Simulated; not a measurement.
# Cd2Cr2F12, PBE +U: a self-consistent calculation at fixed positions

Program: an electronic-structure code (development build), plane waves with its own PAW datasets. The cell matches entry 1525283 of the Crystallography Open Database, at 1.011 times its volume per atom.

## Input

Lengths are in Å, energies in eV and positions fractional. Keys for the starting density, mixing and convergence are left out.

```yaml
crystal:
  lattice:
    - [2.57972157, 1.48940275, 4.70941723]
    - [-2.57972157, 1.48940275, 4.70941723]
    - [0.0, -5.957611, 9.41883447]
  atoms:
    - { symbol: Cd, position: [0.5, 0.5, 0.25], spin: 0.0 }
    - { symbol: Cd, position: [0.5, 0.5, 0.75], spin: 0.0 }
    - { symbol: Cr, position: [0.0, 0.0, 0.0], spin: 3.0 }
    - { symbol: Cr, position: [0.0, 0.0, 0.5], spin: -3.0 }
    - { symbol: F, position: [0.22, 0.63, 0.4625], spin: 0.0 }
    - { symbol: F, position: [0.22, 0.63, 0.9625], spin: 0.0 }
    - { symbol: F, position: [0.925, 0.22, 0.315], spin: 0.0 }
    - { symbol: F, position: [0.925, 0.22, 0.815], spin: 0.0 }
    - { symbol: F, position: [0.63, 0.925, 0.11], spin: 0.0 }
    - { symbol: F, position: [0.63, 0.925, 0.61], spin: 0.0 }
    - { symbol: F, position: [0.78, 0.37, 0.0375], spin: 0.0 }
    - { symbol: F, position: [0.78, 0.37, 0.5375], spin: 0.0 }
    - { symbol: F, position: [0.075, 0.78, 0.185], spin: 0.0 }
    - { symbol: F, position: [0.075, 0.78, 0.685], spin: 0.0 }
    - { symbol: F, position: [0.37, 0.075, 0.39], spin: 0.0 }
    - { symbol: F, position: [0.37, 0.075, 0.89], spin: 0.0 }
kpoints:
  mp_grid: { grid: [4, 4, 2], shift: [0.5, 0.5, 0.0] }
magnetization:
  spin_polarized: true
scf:
  occupations: { method: gaussian, width: 0.0518 }
hamiltonian:
  pseudopotentials: { kind: paw }
  xc: pbe
  hubbard:
    projectors: all-electron-ortho-atomic
    sites: [{ species: Cr, l: d, u: 2.69, j: 0.93 }]
basis:
  ecutwfc: 420
```

## Result

- Free energy: -32967.0062 eV per cell, -2060.4379 eV per atom (its zero depends on the PAW datasets)
- Energy extrapolated to zero smearing: -32967.0062 eV per cell
- Valence electrons: 152
- k-points at the start of the run: 16
- Spin: collinear
- Total spin moment of the cell: about 0.0 μB

Electrons near each atom are the smooth valence density's integral over a sphere (radii in Å: Cd 1.40, Cr 1.40, F 0.96). The spheres may overlap, only waves up to 11 Å⁻¹ are summed, and the values aren't ionic charges. The spin moments are the program's own, from other spheres that don't overlap.

| Atom | Electrons | Spin moment, μB |
|---|---|---|
| Cd 1 | 18.55 | 0.00 |
| Cd 2 | 18.55 | 0.00 |
| Cr 3 | 14.79 | 1.58 |
| Cr 4 | 14.79 | -1.58 |
| F 5 | 6.70 | -0.01 |
| F 6 | 6.70 | 0.01 |
| F 7 | 6.70 | -0.01 |
| F 8 | 6.70 | 0.01 |
| F 9 | 6.70 | 0.01 |
| F 10 | 6.70 | -0.01 |
| F 11 | 6.70 | 0.01 |
| F 12 | 6.70 | -0.01 |
| F 13 | 6.70 | 0.01 |
| F 14 | 6.70 | -0.01 |
| F 15 | 6.70 | -0.01 |
| F 16 | 6.70 | 0.01 |

Long-wave Fourier components of the smooth valence density, as its integral over the cell times exp(-iG·r), in electrons:

| h k l | d, Å | Re | Im |
|---|---|---|---|
| 1 1 2 | 4.709 | 1.53 | 0.00 |
| 0 1 0 | 4.260 | -0.40 | 0.00 |
| 1 0 0 | 4.260 | -0.40 | 0.00 |
| 0 0 2 | 4.260 | -0.40 | 0.00 |
| 0 1 2 | 3.776 | 57.0 | 0.00 |
| 1 0 2 | 3.776 | 57.0 | 0.00 |
| 1 1 0 | 3.776 | 57.0 | 0.00 |
| 1 2 2 | 2.771 | 39.9 | 0.00 |
| 2 1 2 | 2.771 | 39.9 | 0.00 |
| 1 1 4 | 2.771 | 39.9 | 0.00 |
| 1 -1 0 | 2.580 | 12.6 | 0.00 |
| 0 1 -2 | 2.580 | 12.6 | 0.00 |
| 1 0 -2 | 2.580 | 12.6 | 0.00 |
| 1 2 4 | 2.388 | -13.1 | 0.00 |

This state isn't known to be the ground state.
